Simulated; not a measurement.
# O2Bi3, a composed functional: a self-consistent calculation at fixed positions

Program: an electronic-structure code (development build), plane waves with its own PAW datasets. The system is an isolated atom, molecule or cluster in a periodic box.

## Input

Lengths are in Å, energies in eV and positions fractional. Keys for the starting density, mixing and convergence are left out.

```yaml
crystal:
  lattice:
    - [15.646261, 0.0, 0.0]
    - [0.0, 15.646261, 0.0]
    - [0.0, 0.0, 15.646261]
  atoms:
    - { symbol: O, position: [0.5, 0.5, 0.5] }
    - { symbol: Bi, position: [0.378567092, 0.5, 0.426929489] }
    - { symbol: Bi, position: [0.621432908, 0.5, 0.426929489] }
    - { symbol: O, position: [0.378567092, 0.378567092, 0.5] }
    - { symbol: Bi, position: [0.5, 0.621432908, 0.573070511] }
kpoints:
  mp_grid: { grid: [1, 1, 1], shift: [0.0, 0.0, 0.0] }
magnetization:
  spin_polarized: true
scf:
  occupations: { method: fermi_dirac }
hamiltonian:
  pseudopotentials: { kind: paw }
  xc: { exchange: { rpw86: 0.57, slater: 0.43 }, correlation: pbe }
basis:
  ecutwfc: 420
```

## Result

- Free energy: -37923.1907 eV per cell, -7584.6381 eV per atom (its zero depends on the PAW datasets)
- Energy extrapolated to zero smearing: -37923.1331 eV per cell
- Valence electrons: 57
- k-points at the start of the run: 1
- Spin: collinear
- Total spin moment of the cell: about -1.1 μB

Electrons near each atom are the smooth valence density's integral over a sphere (radii in Å: O 0.95, Bi 1.40). The spheres may overlap, only waves up to 11 Å⁻¹ are summed, and the values aren't ionic charges. The spin moments are the program's own, from other spheres that don't overlap.

| Atom | Electrons | Spin moment, μB |
|---|---|---|
| O 1 | 5.55 | -0.07 |
| Bi 2 | 12.69 | 0.01 |
| Bi 3 | 12.68 | -0.10 |
| O 4 | 5.31 | 0.21 |
| Bi 5 | 12.69 | -0.07 |

Long-wave Fourier components of the smooth valence density, as its integral over the cell times exp(-iG·r), in electrons:

| h k l | d, Å | Re | Im |
|---|---|---|---|
| 0 0 1 | 15.646 | -51.1 | -6.30 |
| 0 1 0 | 15.646 | -49.8 | 5.66 |
| 1 0 0 | 15.646 | -45.9 | -4.23 |
| 0 1 1 | 11.064 | 40.4 | 3.34 |
| 0 1 -1 | 11.064 | 48.9 | -12.3 |
| 1 0 1 | 11.064 | 41.3 | 6.99 |
| 1 0 -1 | 11.064 | 41.2 | 1.40 |
| 1 1 0 | 11.064 | 36.6 | -3.65 |
| 1 -1 0 | 11.064 | 42.7 | 9.58 |
| 1 1 1 | 9.033 | -28.6 | -1.87 |
| 1 1 -1 | 9.033 | -36.7 | 6.84 |
| 1 -1 1 | 9.033 | -42.7 | -12.7 |
| 1 -1 -1 | 9.033 | -34.4 | -4.04 |
| 0 0 2 | 7.823 | 36.2 | 10.4 |

A later search on this cell and these settings reached a state 4.4 meV per atom lower, so the state above isn't the ground state.
